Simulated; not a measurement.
# AgLu, r2SCAN: a self-consistent calculation at fixed positions

Program: an electronic-structure code (development build), plane waves with its own PAW datasets. The cell is a known structure type with other elements put in, at an estimated volume. It was generated, and needn't be a real material.

## Input

Lengths are in Å, energies in eV and positions fractional. Keys for the starting density, mixing and convergence are left out.

```yaml
crystal:
  lattice:
    - [3.483832, 0.0, 0.0]
    - [0.0, 3.483832, 0.0]
    - [0.0, 0.0, 3.483832]
  atoms:
    - { symbol: Ag, position: [0.0, 0.0, 0.0] }
    - { symbol: Lu, position: [0.5, 0.5, 0.5] }
kpoints:
  mp_grid: { grid: [5, 5, 5], shift: [0.5, 0.5, 0.5] }
magnetization:
  spin_polarized: false
scf:
  occupations: { method: fermi_dirac, width: 0.0769 }
  lower_state_search: "off"
hamiltonian:
  pseudopotentials: { kind: paw }
  xc: r2scan
basis:
  ecutwfc: 500
```

## Result

- Free energy: -22348.1748 eV per cell, -11174.0874 eV per atom (its zero depends on the PAW datasets)
- Energy extrapolated to zero smearing: -22348.1535 eV per cell
- Valence electrons: 44
- k-points at the start of the run: 10
- Spin: not polarised

Electrons near each atom are the smooth valence density's integral over a sphere (radii in Å: Ag 1.40, Lu 1.40). The spheres may overlap, only waves up to 11 Å⁻¹ are summed, and the values aren't ionic charges.

| Atom | Electrons |
|---|---|
| Ag 1 | 18.23 |
| Lu 2 | 22.85 |

Long-wave Fourier components of the smooth valence density, as its integral over the cell times exp(-iG·r), in electrons:

| h k l | d, Å | Re | Im |
|---|---|---|---|
| 0 0 1 | 3.484 | -4.60 | 0.00 |
| 0 1 0 | 3.484 | -4.60 | 0.00 |
| 1 0 0 | 3.484 | -4.60 | 0.00 |
| 0 1 1 | 2.463 | 25.7 | 0.00 |
| 0 1 -1 | 2.463 | 25.7 | 0.00 |
| 1 0 1 | 2.463 | 25.7 | 0.00 |
| 1 0 -1 | 2.463 | 25.7 | 0.00 |
| 1 1 0 | 2.463 | 25.7 | 0.00 |
| 1 -1 0 | 2.463 | 25.7 | 0.00 |
| 1 1 1 | 2.011 | -4.41 | 0.00 |
| 1 1 -1 | 2.011 | -4.41 | 0.00 |
| 1 -1 1 | 2.011 | -4.41 | 0.00 |
| 1 -1 -1 | 2.011 | -4.41 | 0.00 |
| 0 0 2 | 1.742 | 17.4 | 0.00 |

This state isn't known to be the ground state.
